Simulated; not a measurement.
# Pd2BGa, PBE with spin-orbit coupling: a self-consistent calculation at fixed positions

Program: an electronic-structure code (development build), plane waves with its own PAW datasets. The cell is a known structure type with other elements put in, then strained and with its atoms displaced. It was generated, and needn't be a real material.

## Input

Lengths are in Å, energies in eV and positions fractional. Keys for the starting density, mixing and convergence are left out.

```yaml
crystal:
  lattice:
    - [-0.053562, 2.975327, 2.938886]
    - [2.973962, -0.050007, 2.935331]
    - [2.946599, 2.944409, -0.022643]
  atoms:
    - { symbol: Pd, position: [0.256262, 0.25837, 0.224217], spin: 1, spin_axis: [0.70736, 0.70683, -0.00544] }
    - { symbol: Pd, position: [0.733973, 0.742961, 0.78511], spin: 1, spin_axis: [0.70736, 0.70683, -0.00544] }
    - { symbol: B, position: [0.462724, 0.526218, 0.502672] }
    - { symbol: Ga, position: [0.00553, 0.993266, 0.011324] }
kpoints:
  mp_grid: { grid: [5, 5, 5], shift: [0.0, 0.0, 0.0] }
magnetization:
  noncollinear: true
  spin_orbit: true
scf:
  occupations: { method: fermi_dirac }
hamiltonian:
  pseudopotentials: { kind: paw_fr }
  xc: pbe
basis:
  ecutwfc: 420
```

## Result

- Free energy: -17888.2800 eV per cell, -4472.0700 eV per atom (its zero depends on the PAW datasets)
- Energy extrapolated to zero smearing: -17888.2476 eV per cell
- Valence electrons: 52
- k-points at the start of the run: 125
- Spin: spinor wavefunctions, with every site's spin moment under 0.01 μB

Electrons near each atom are the smooth valence density's integral over a sphere (radii in Å: Pd 1.40, B 1.15, Ga 1.40). The spheres may overlap, only waves up to 11 Å⁻¹ are summed, and the values aren't ionic charges.

| Atom | Electrons |
|---|---|
| Pd 1 | 17.50 |
| Pd 2 | 17.50 |
| B 3 | 2.33 |
| Ga 4 | 12.38 |

Long-wave Fourier components of the smooth valence density, as its integral over the cell times exp(-iG·r), in electrons:

| h k l | d, Å | Re | Im |
|---|---|---|---|
| 1 0 0 | 3.466 | 6.39 | -0.76 |
| 0 1 0 | 3.461 | 6.92 | 0.67 |
| 0 0 1 | 3.420 | 13.0 | -0.81 |
| 1 1 1 | 3.385 | 6.22 | -0.69 |
| 0 1 1 | 2.986 | -12.7 | 0.28 |
| 1 0 1 | 2.984 | -12.8 | -0.71 |
| 1 1 0 | 2.948 | -12.6 | -0.45 |
| 1 -1 0 | 2.140 | 24.0 | 0.21 |
| 1 0 -1 | 2.107 | 23.0 | 1.30 |
| 0 1 -1 | 2.104 | 23.0 | 1.13 |
| 2 1 1 | 2.090 | 23.3 | -0.13 |
| 1 2 1 | 2.089 | 23.3 | -0.31 |
| 1 1 2 | 2.083 | 22.6 | -1.43 |
| 1 -1 -1 | 1.815 | 8.88 | 0.03 |

This state isn't known to be the ground state.
